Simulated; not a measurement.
# Se4YbNd3, PBE: a self-consistent calculation at fixed positions

Program: an electronic-structure code (development build), plane waves with its own PAW datasets. The cell is a stack of two films. It was generated, and needn't be a real material.

## Input

Lengths are in Å, energies in eV and positions fractional. Keys for the starting density, mixing and convergence are left out.

```yaml
crystal:
  lattice:
    - [4.082683, -0.032405, -0.116904]
    - [2.013278, 3.479239, -0.076476]
    - [-0.403517, -0.071838, 14.93384]
  atoms:
    - { symbol: Se, position: [0.402662, 0.827263, 0.051414] }
    - { symbol: Yb, position: [0.038153, 0.557025, 0.162424] }
    - { symbol: Nd, position: [0.399614, 0.834017, 0.427035] }
    - { symbol: Nd, position: [0.775282, 0.219704, 0.692131] }
    - { symbol: Nd, position: [0.175802, 0.555118, 0.925874] }
    - { symbol: Se, position: [0.711668, 0.211287, 0.321592] }
    - { symbol: Se, position: [0.097834, 0.526639, 0.559729] }
    - { symbol: Se, position: [0.305449, 0.980007, 0.807759] }
kpoints:
  mp_grid: { grid: [5, 5, 2], shift: [0.5, 0.0, 0.0] }
magnetization:
  spin_polarized: false
scf:
  occupations: { method: fermi_dirac }
  lower_state_search: "off"
hamiltonian:
  pseudopotentials: { kind: paw }
  xc: pbe
basis:
  ecutwfc: 420
```

## Result

- Free energy: -57671.7440 eV per cell, -7208.9680 eV per atom (its zero depends on the PAW datasets)
- Energy extrapolated to zero smearing: -57670.8339 eV per cell
- Valence electrons: 130
- k-points at the start of the run: 26
- Spin: not polarised

Electrons near each atom are the smooth valence density's integral over a sphere (radii in Å: Se 1.40, Yb 1.40, Nd 1.40). The spheres may overlap, only waves up to 11 Å⁻¹ are summed, and the values aren't ionic charges.

| Atom | Electrons |
|---|---|
| Se 1 | 15.29 |
| Yb 2 | 22.04 |
| Nd 3 | 11.60 |
| Nd 4 | 11.65 |
| Nd 5 | 11.74 |
| Se 6 | 15.16 |
| Se 7 | 15.09 |
| Se 8 | 15.35 |

Long-wave Fourier components of the smooth valence density, as its integral over the cell times exp(-iG·r), in electrons:

| h k l | d, Å | Re | Im |
|---|---|---|---|
| 0 0 1 | 14.915 | 6.47 | -6.02 |
| 0 0 2 | 7.458 | -2.11 | -6.05 |
| 0 0 3 | 4.972 | -8.33 | -8.60 |
| 0 0 4 | 3.729 | -11.5 | -9.61 |
| 1 0 0 | 3.547 | 8.92 | -21.8 |
| 1 1 0 | 3.497 | -6.03 | 0.73 |
| 0 1 0 | 3.495 | -10.2 | 10.4 |
| 1 0 -1 | 3.485 | -12.8 | -12.5 |
| 1 1 -1 | 3.446 | -18.6 | -10.1 |
| 1 0 1 | 3.418 | 10.3 | -19.8 |
| 0 1 -1 | 3.411 | -4.97 | 3.00 |
| 0 1 1 | 3.395 | 4.91 | 28.8 |
| 1 1 1 | 3.365 | 2.46 | -3.35 |
| 1 0 -2 | 3.259 | -5.70 | 4.23 |

This state isn't known to be the ground state.
